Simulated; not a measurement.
# SiTe2, r2SCAN: a self-consistent calculation at fixed positions

Program: an electronic-structure code (development build), plane waves with its own PAW datasets. The cell matches entry 9009119 of the Crystallography Open Database, at 0.982 times its volume per atom.

## Input

Lengths are in Å, energies in eV and positions fractional. Keys for the starting density, mixing and convergence are left out.

```yaml
crystal:
  lattice:
    - [4.253646, 0.0, 0.0]
    - [-2.126823, 3.683766, 0.0]
    - [0.0, 0.0, 6.668683]
  atoms:
    - { symbol: Si, position: [0.0, 0.0, 0.0] }
    - { symbol: Te, position: [0.33333, 0.66667, 0.265] }
    - { symbol: Te, position: [0.66667, 0.33333, 0.735] }
kpoints:
  mp_grid: { grid: [5, 5, 3], shift: [0.0, 0.0, 0.0] }
magnetization:
  spin_polarized: false
scf:
  occupations: { method: tetrahedron }
  lower_state_search: "off"
hamiltonian:
  pseudopotentials: { kind: paw }
  xc: r2scan
basis:
  ecutwfc: 500
```

## Result

- Free energy: -14627.4383 eV per cell, -4875.8128 eV per atom (its zero depends on the PAW datasets)
- Valence electrons: 36
- k-points at the start of the run: 12
- Spin: not polarised

Electrons near each atom are the smooth valence density's integral over a sphere (radii in Å: Si 1.40, Te 1.40). The spheres may overlap, only waves up to 11 Å⁻¹ are summed, and the values aren't ionic charges.

| Atom | Electrons |
|---|---|
| Si 1 | 2.68 |
| Te 2 | 13.92 |
| Te 3 | 13.92 |

Long-wave Fourier components of the smooth valence density, as its integral over the cell times exp(-iG·r), in electrons:

| h k l | d, Å | Re | Im |
|---|---|---|---|
| 0 0 1 | 6.669 | 0.35 | 0.00 |
| 0 1 0 | 3.684 | -9.38 | 0.00 |
| 1 0 0 | 3.684 | -9.38 | 0.00 |
| 1 -1 0 | 3.684 | -9.38 | 0.00 |
| 0 0 2 | 3.334 | -18.8 | 0.00 |
| 0 1 1 | 3.224 | 19.2 | 0.00 |
| 0 1 -1 | 3.224 | -15.1 | 0.00 |
| 1 0 1 | 3.224 | -15.1 | 0.00 |
| 1 0 -1 | 3.224 | 19.2 | 0.00 |
| 1 -1 1 | 3.224 | 19.2 | 0.00 |
| 1 -1 -1 | 3.224 | -15.1 | 0.00 |
| 0 1 2 | 2.472 | 5.46 | 0.00 |
| 0 1 -2 | 2.472 | 10.4 | 0.00 |
| 1 0 2 | 2.472 | 10.4 | 0.00 |

This state isn't known to be the ground state.
